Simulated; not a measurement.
# Hg2Na2V2N8, r2SCAN: a self-consistent calculation at fixed positions

Program: an electronic-structure code (development build), plane waves with its own PAW datasets. The cell is a known structure type with other elements put in, at an estimated volume. It was generated, and needn't be a real material.

## Input

Lengths are in Å, energies in eV and positions fractional. Keys for the starting density, mixing and convergence are left out.

```yaml
crystal:
  lattice:
    - [0.0, 5.693591, 0.0]
    - [5.0779, -2.846795, 0.0]
    - [0.578513, 0.0, -7.252049]
  atoms:
    - { symbol: Hg, position: [0.0005, 0.0, 0.5] }
    - { symbol: Hg, position: [0.9999, 0.0, 0.0] }
    - { symbol: Na, position: [0.63863, 0.27806, 0.24478] }
    - { symbol: Na, position: [0.36057, 0.72194, 0.75522] }
    - { symbol: V, position: [0.68256, 0.37192, 0.7516] }
    - { symbol: V, position: [0.31064, 0.62808, 0.2484] }
    - { symbol: "N", position: [0.341, 0.282, 0.7685] }
    - { symbol: "N", position: [0.059, 0.718, 0.2315] }
    - { symbol: "N", position: [0.9223, 0.735, 0.738] }
    - { symbol: "N", position: [0.1873, 0.265, 0.262] }
    - { symbol: "N", position: [0.4965, 0.751, 0.4481] }
    - { symbol: "N", position: [0.7455, 0.249, 0.5519] }
    - { symbol: "N", position: [0.7728, 0.2396, 0.949] }
    - { symbol: "N", position: [0.5332, 0.7604, 0.051] }
kpoints:
  mp_grid: { grid: [4, 4, 3], shift: [0.0, 0.0, 0.0] }
magnetization:
  spin_polarized: false
scf:
  occupations: { method: cold, width: 0.1546 }
  lower_state_search: "off"
hamiltonian:
  pseudopotentials: { kind: paw }
  xc: r2scan
basis:
  ecutwfc: 500
```

## Result

- Free energy: -39534.2230 eV per cell, -2823.8731 eV per atom (its zero depends on the PAW datasets)
- Energy extrapolated to zero smearing: -39534.2264 eV per cell
- Valence electrons: 124
- k-points at the start of the run: 17
- Spin: not polarised

Electrons near each atom are the smooth valence density's integral over a sphere (radii in Å: Hg 1.40, Na 1.40, V 1.40, N 1.02). The spheres may overlap, only waves up to 11 Å⁻¹ are summed, and the values aren't ionic charges.

| Atom | Electrons |
|---|---|
| Hg 1 | 18.55 |
| Hg 2 | 18.44 |
| Na 3 | 8.36 |
| Na 4 | 8.36 |
| V 5 | 14.03 |
| V 6 | 14.03 |
| N 7 | 4.68 |
| N 8 | 4.68 |
| N 9 | 4.71 |
| N 10 | 4.71 |
| N 11 | 4.62 |
| N 12 | 4.62 |
| N 13 | 4.65 |
| N 14 | 4.65 |

Long-wave Fourier components of the smooth valence density, as its integral over the cell times exp(-iG·r), in electrons:

| h k l | d, Å | Re | Im |
|---|---|---|---|
| 0 0 1 | 7.252 | 1.16 | 0.00 |
| 0 1 0 | 5.062 | 13.5 | 0.00 |
| 1 0 0 | 4.963 | 13.7 | 2.02 |
| 1 -1 0 | 4.963 | 13.7 | 2.02 |
| 0 1 1 | 4.315 | 4.99 | 0.00 |
| 1 -1 -1 | 4.172 | -12.8 | -1.16 |
| 1 0 1 | 4.172 | -12.8 | -1.16 |
| 1 0 -1 | 4.023 | 12.8 | 2.07 |
| 1 -1 1 | 4.023 | 12.8 | 2.07 |
| 0 1 -1 | 4.004 | -4.43 | 0.00 |
| 0 0 2 | 3.626 | -7.37 | 0.00 |
| 0 1 2 | 3.065 | 43.5 | 0.00 |
| 1 0 2 | 2.984 | 31.2 | 10.2 |
| 1 -1 -2 | 2.984 | 31.2 | 10.2 |

This state isn't known to be the ground state.
